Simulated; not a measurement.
# Rh2DySi2, PBE: a self-consistent calculation at fixed positions

Program: an electronic-structure code (development build), plane waves with its own PAW datasets. The cell is a known structure type with other elements put in, then strained and with its atoms displaced. It was generated, and needn't be a real material.

## Input

Lengths are in Å, energies in eV and positions fractional. Keys for the starting density, mixing and convergence are left out.

```yaml
crystal:
  lattice:
    - [-0.100655, 4.208286, -0.138125]
    - [4.310006, -0.100655, 0.001006]
    - [2.103487, 2.21699, -4.63755]
  atoms:
    - { symbol: Rh, position: [0.744368, 0.241583, 0.496486] }
    - { symbol: Rh, position: [0.251919, 0.7474, 0.499839] }
    - { symbol: Dy, position: [0.009207, 0.988115, 0.00488] }
    - { symbol: Si, position: [0.37289, 0.370301, 0.258144] }
    - { symbol: Si, position: [0.63559, 0.634484, 0.74021] }
kpoints:
  mp_grid: { grid: [5, 5, 4], shift: [0.0, 0.0, 0.0] }
magnetization:
  spin_polarized: false
scf:
  occupations: { method: fermi_dirac }
  lower_state_search: "off"
hamiltonian:
  pseudopotentials: { kind: paw }
  xc: pbe
basis:
  ecutwfc: 420
```

## Result

- Free energy: -24683.9953 eV per cell, -4936.7991 eV per atom (its zero depends on the PAW datasets)
- Energy extrapolated to zero smearing: -24683.5760 eV per cell
- Valence electrons: 62
- k-points at the start of the run: 51
- Spin: not polarised

Electrons near each atom are the smooth valence density's integral over a sphere (radii in Å: Rh 1.40, Dy 1.40, Si 1.40). The spheres may overlap, only waves up to 11 Å⁻¹ are summed, and the values aren't ionic charges.

| Atom | Electrons |
|---|---|
| Rh 1 | 16.57 |
| Rh 2 | 16.57 |
| Dy 3 | 17.91 |
| Si 4 | 3.88 |
| Si 5 | 3.89 |

Long-wave Fourier components of the smooth valence density, as its integral over the cell times exp(-iG·r), in electrons:

| h k l | d, Å | Re | Im |
|---|---|---|---|
| 0 0 1 | 4.561 | -11.9 | -0.81 |
| 1 0 1 | 3.916 | 13.0 | -1.24 |
| 0 1 1 | 3.897 | 11.4 | 0.65 |
| 0 1 0 | 3.891 | 12.7 | 1.17 |
| 1 0 0 | 3.718 | 11.5 | -0.78 |
| 1 -1 0 | 3.079 | -6.83 | -1.23 |
| 1 1 1 | 2.937 | -6.57 | -1.49 |
| 1 -1 1 | 2.612 | 29.9 | -2.06 |
| 1 0 2 | 2.547 | 11.1 | -1.37 |
| 1 1 2 | 2.527 | 29.1 | 0.78 |
| 1 -1 -1 | 2.496 | 28.6 | -1.72 |
| 0 1 2 | 2.486 | 12.4 | 0.18 |
| 0 1 -1 | 2.482 | 11.5 | 1.12 |
| 1 1 0 | 2.416 | 27.7 | 0.99 |

This state isn't known to be the ground state.
